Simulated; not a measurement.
# Au2Y2O4Pt, r2SCAN: a self-consistent calculation at fixed positions

Program: an electronic-structure code (development build), plane waves with its own PAW datasets. The cell is a crystal's, with a point defect. It was generated, and needn't be a real material.

## Input

Lengths are in Å, energies in eV and positions fractional. Keys for the starting density, mixing and convergence are left out.

```yaml
crystal:
  lattice:
    - [1.861521, 3.153198, -0.022098]
    - [-1.82522, 3.132239, -0.038375]
    - [0.056271, -0.120704, 12.515829]
  atoms:
    - { symbol: Au, position: [0.337563, 0.340081, 0.250449] }
    - { symbol: Au, position: [0.685244, 0.658074, 0.747733] }
    - { symbol: "Y", position: [0.008585, 0.99306, 0.999477] }
    - { symbol: "Y", position: [0.011376, 0.99459, 0.49891] }
    - { symbol: O, position: [0.337167, 0.332107, 0.080824] }
    - { symbol: O, position: [0.652332, 0.684523, 0.582778] }
    - { symbol: O, position: [0.328321, 0.346036, 0.420937] }
    - { symbol: O, position: [0.661709, 0.655121, 0.920223] }
    - { symbol: Pt, position: [0.332963, 0.374868, 0.67739] }
kpoints:
  mp_grid: { grid: [6, 6, 2], shift: [0.0, 0.5, 0.0] }
magnetization:
  spin_polarized: true
scf:
  occupations: { method: fermi_dirac, width: 0.1069 }
hamiltonian:
  pseudopotentials: { kind: paw }
  xc: r2scan
total_charge: 1
basis:
  ecutwfc: 500
```

## Result

- Free energy: -48871.6150 eV per cell, -5430.1794 eV per atom (its zero depends on the PAW datasets)
- Energy extrapolated to zero smearing: -48871.5350 eV per cell
- Valence electrons: 101
- k-points at the start of the run: 36
- Spin: collinear
- Total spin moment of the cell: about 0.6 μB

Electrons near each atom are the smooth valence density's integral over a sphere (radii in Å: Au 1.40, Y 1.40, O 0.95, Pt 1.40). The spheres may overlap, only waves up to 11 Å⁻¹ are summed, and the values aren't ionic charges. The spin moments are the program's own, from other spheres that don't overlap.

| Atom | Electrons | Spin moment, μB |
|---|---|---|
| Au 1 | 17.60 | 0.01 |
| Au 2 | 18.61 | 0.12 |
| Y 3 | 8.78 | 0.00 |
| Y 4 | 8.88 | 0.00 |
| O 5 | 5.66 | 0.00 |
| O 6 | 5.71 | 0.05 |
| O 7 | 5.67 | 0.01 |
| O 8 | 5.64 | 0.01 |
| Pt 9 | 17.71 | 0.29 |

Long-wave Fourier components of the smooth valence density, as its integral over the cell times exp(-iG·r), in electrons:

| h k l | d, Å | Re | Im |
|---|---|---|---|
| 0 0 1 | 12.514 | -7.93 | 15.6 |
| 0 0 2 | 6.257 | -13.6 | -12.9 |
| 0 0 3 | 4.171 | 14.3 | -2.83 |
| 1 0 0 | 3.196 | -15.7 | -10.4 |
| 0 1 0 | 3.164 | -19.6 | -7.61 |
| 1 1 0 | 3.142 | -12.7 | 11.6 |
| 0 0 4 | 3.128 | 24.6 | 12.0 |
| 1 0 -1 | 3.098 | 22.4 | 8.34 |
| 1 0 1 | 3.095 | -17.4 | 0.87 |
| 0 1 -1 | 3.080 | 23.7 | 9.90 |
| 1 1 -1 | 3.062 | -16.9 | -0.97 |
| 0 1 1 | 3.055 | -17.2 | -4.00 |
| 1 1 1 | 3.034 | 20.1 | -8.71 |
| 1 0 -2 | 2.848 | 25.2 | -0.74 |

This state isn't known to be the ground state.
